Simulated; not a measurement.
# WAg2Cl6, a composed functional: a self-consistent calculation at fixed positions

Program: an electronic-structure code (development build), plane waves with its own PAW datasets. The cell is a slab in vacuum. It was generated, and needn't be a real material.

## Input

Lengths are in Å, energies in eV and positions fractional. Keys for the starting density, mixing and convergence are left out.

```yaml
crystal:
  lattice:
    - [6.314059, 0.0, 0.0]
    - [-3.010817, -10.511906, 0.0]
    - [0.0, 0.0, 18.615138]
  atoms:
    - { symbol: W, position: [0.149218, 0.775483, 0.49389235] }
    - { symbol: Ag, position: [0.304838, 0.139702, 0.45661762] }
    - { symbol: Ag, position: [0.960744, 0.408211, 0.53326346] }
    - { symbol: Cl, position: [0.309429, 0.639836, 0.46370811] }
    - { symbol: Cl, position: [0.837741, 0.153743, 0.46430035] }
    - { symbol: Cl, position: [0.997091, 0.906281, 0.54338238] }
    - { symbol: Cl, position: [0.436105, 0.396623, 0.54294175] }
    - { symbol: Cl, position: [0.831529, 0.635496, 0.46909954] }
    - { symbol: Cl, position: [0.434792, 0.894326, 0.53379969] }
kpoints:
  mp_grid: { grid: [3, 2, 1], shift: [0.0, 0.0, 0.0] }
magnetization:
  spin_polarized: false
scf:
  occupations: { method: fermi_dirac, width: 0.0282 }
  lower_state_search: "off"
hamiltonian:
  pseudopotentials: { kind: paw }
  xc: { exchange: { rpw86: 0.37, slater: 0.63 }, correlation: pbe }
efield:
  axis: 3
  dipole_correction: true
basis:
  ecutwfc: 420
```

## Result

- Free energy: -31484.7175 eV per cell, -3498.3019 eV per atom (its zero depends on the PAW datasets)
- Energy extrapolated to zero smearing: -31484.7175 eV per cell
- Valence electrons: 94
- k-points at the start of the run: 4
- Spin: not polarised

Electrons near each atom are the smooth valence density's integral over a sphere (radii in Å: W 1.40, Ag 1.40, Cl 1.28). The spheres may overlap, only waves up to 11 Å⁻¹ are summed, and the values aren't ionic charges.

| Atom | Electrons |
|---|---|
| W 1 | 13.14 |
| Ag 2 | 17.65 |
| Ag 3 | 17.66 |
| Cl 4 | 6.37 |
| Cl 5 | 6.04 |
| Cl 6 | 6.33 |
| Cl 7 | 6.04 |
| Cl 8 | 6.26 |
| Cl 9 | 6.43 |

Long-wave Fourier components of the smooth valence density, as its integral over the cell times exp(-iG·r), in electrons:

| h k l | d, Å | Re | Im |
|---|---|---|---|
| 0 0 1 | 18.615 | -90.2 | -0.95 |
| 0 1 0 | 10.512 | -0.97 | -2.89 |
| 0 0 2 | 9.308 | 79.6 | 1.76 |
| 0 1 1 | 9.153 | 0.04 | -1.83 |
| 0 1 -1 | 9.153 | 2.17 | 6.77 |
| 0 1 2 | 6.968 | 0.45 | 6.84 |
| 0 1 -2 | 6.968 | -3.40 | -9.38 |
| 0 0 3 | 6.205 | -64.2 | -2.31 |
| 1 0 0 | 6.070 | 16.4 | -20.9 |
| 1 -1 0 | 6.024 | -13.6 | -15.3 |
| 1 0 1 | 5.771 | -19.4 | 22.8 |
| 1 0 -1 | 5.771 | -12.7 | 17.3 |
| 1 -1 1 | 5.731 | 10.6 | 12.1 |
| 1 -1 -1 | 5.731 | 16.6 | 17.5 |

This state isn't known to be the ground state.
